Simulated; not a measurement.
# Au2Ge2Hg2Se8, r2SCAN: a self-consistent calculation at fixed positions

Program: an electronic-structure code (development build), plane waves with its own PAW datasets. The cell is a known structure type with other elements put in, at an estimated volume. It was generated, and needn't be a real material.

## Input

Lengths are in Å, energies in eV and positions fractional. Keys for the starting density, mixing and convergence are left out.

```yaml
crystal:
  lattice:
    - [-10.436412, 0.0, 0.0]
    - [0.0, -5.173957, 3.196022]
    - [0.0, 5.173957, 3.196022]
  atoms:
    - { symbol: Au, position: [0.0, 0.2532, 0.2532] }
    - { symbol: Au, position: [0.5, 0.2532, 0.2532] }
    - { symbol: Ge, position: [0.75, 0.5194, 0.9558] }
    - { symbol: Ge, position: [0.25, 0.9558, 0.5194] }
    - { symbol: Hg, position: [0.75, 0.86097, 0.52687] }
    - { symbol: Hg, position: [0.25, 0.52687, 0.86097] }
    - { symbol: Se, position: [0.92374, 0.72152, 0.18248] }
    - { symbol: Se, position: [0.07626, 0.18248, 0.72152] }
    - { symbol: Se, position: [0.57626, 0.72152, 0.18248] }
    - { symbol: Se, position: [0.42374, 0.18248, 0.72152] }
    - { symbol: Se, position: [0.75, 0.1446, 0.9624] }
    - { symbol: Se, position: [0.25, 0.9624, 0.1446] }
    - { symbol: Se, position: [0.75, 0.4286, 0.5574] }
    - { symbol: Se, position: [0.25, 0.5574, 0.4286] }
kpoints:
  mp_grid: { grid: [2, 4, 4], shift: [0.0, 0.5, 0.5] }
magnetization:
  spin_polarized: false
scf:
  occupations: { method: gaussian, width: 0.0146 }
  lower_state_search: "off"
hamiltonian:
  pseudopotentials: { kind: paw }
  xc: r2scan
basis:
  ecutwfc: 500
```

## Result

- Free energy: -106411.6534 eV per cell, -7600.8324 eV per atom (its zero depends on the PAW datasets)
- Energy extrapolated to zero smearing: -106411.6522 eV per cell
- Valence electrons: 234
- k-points at the start of the run: 12
- Spin: not polarised

Electrons near each atom are the smooth valence density's integral over a sphere (radii in Å: Au 1.40, Ge 1.40, Hg 1.40, Se 1.40). The spheres may overlap, only waves up to 11 Å⁻¹ are summed, and the values aren't ionic charges.

| Atom | Electrons |
|---|---|
| Au 1 | 17.55 |
| Au 2 | 17.55 |
| Ge 3 | 13.51 |
| Ge 4 | 13.51 |
| Hg 5 | 18.72 |
| Hg 6 | 18.72 |
| Se 7 | 15.06 |
| Se 8 | 15.06 |
| Se 9 | 15.06 |
| Se 10 | 15.06 |
| Se 11 | 15.14 |
| Se 12 | 15.14 |
| Se 13 | 15.10 |
| Se 14 | 15.10 |

Long-wave Fourier components of the smooth valence density, as its integral over the cell times exp(-iG·r), in electrons:

| h k l | d, Å | Re | Im |
|---|---|---|---|
| 0 0 1 | 5.438 | -3.91 | -18.5 |
| 0 1 0 | 5.438 | -3.91 | -18.5 |
| 2 0 0 | 5.218 | -49.0 | 0.00 |
| 0 1 -1 | 5.174 | -30.1 | 0.00 |
| 1 0 1 | 4.823 | 7.18 | 7.94 |
| 1 0 -1 | 4.823 | -7.18 | 7.94 |
| 1 1 0 | 4.823 | -7.18 | -7.94 |
| 1 -1 0 | 4.823 | 7.18 | -7.94 |
| 1 1 -1 | 4.636 | 17.7 | 0.00 |
| 1 -1 1 | 4.636 | -17.7 | 0.00 |
| 2 0 1 | 3.765 | 11.3 | -36.6 |
| 2 0 -1 | 3.765 | 11.3 | 36.6 |
| 2 1 0 | 3.765 | 11.3 | -36.6 |
| 2 -1 0 | 3.765 | 11.3 | 36.6 |

This state isn't known to be the ground state.
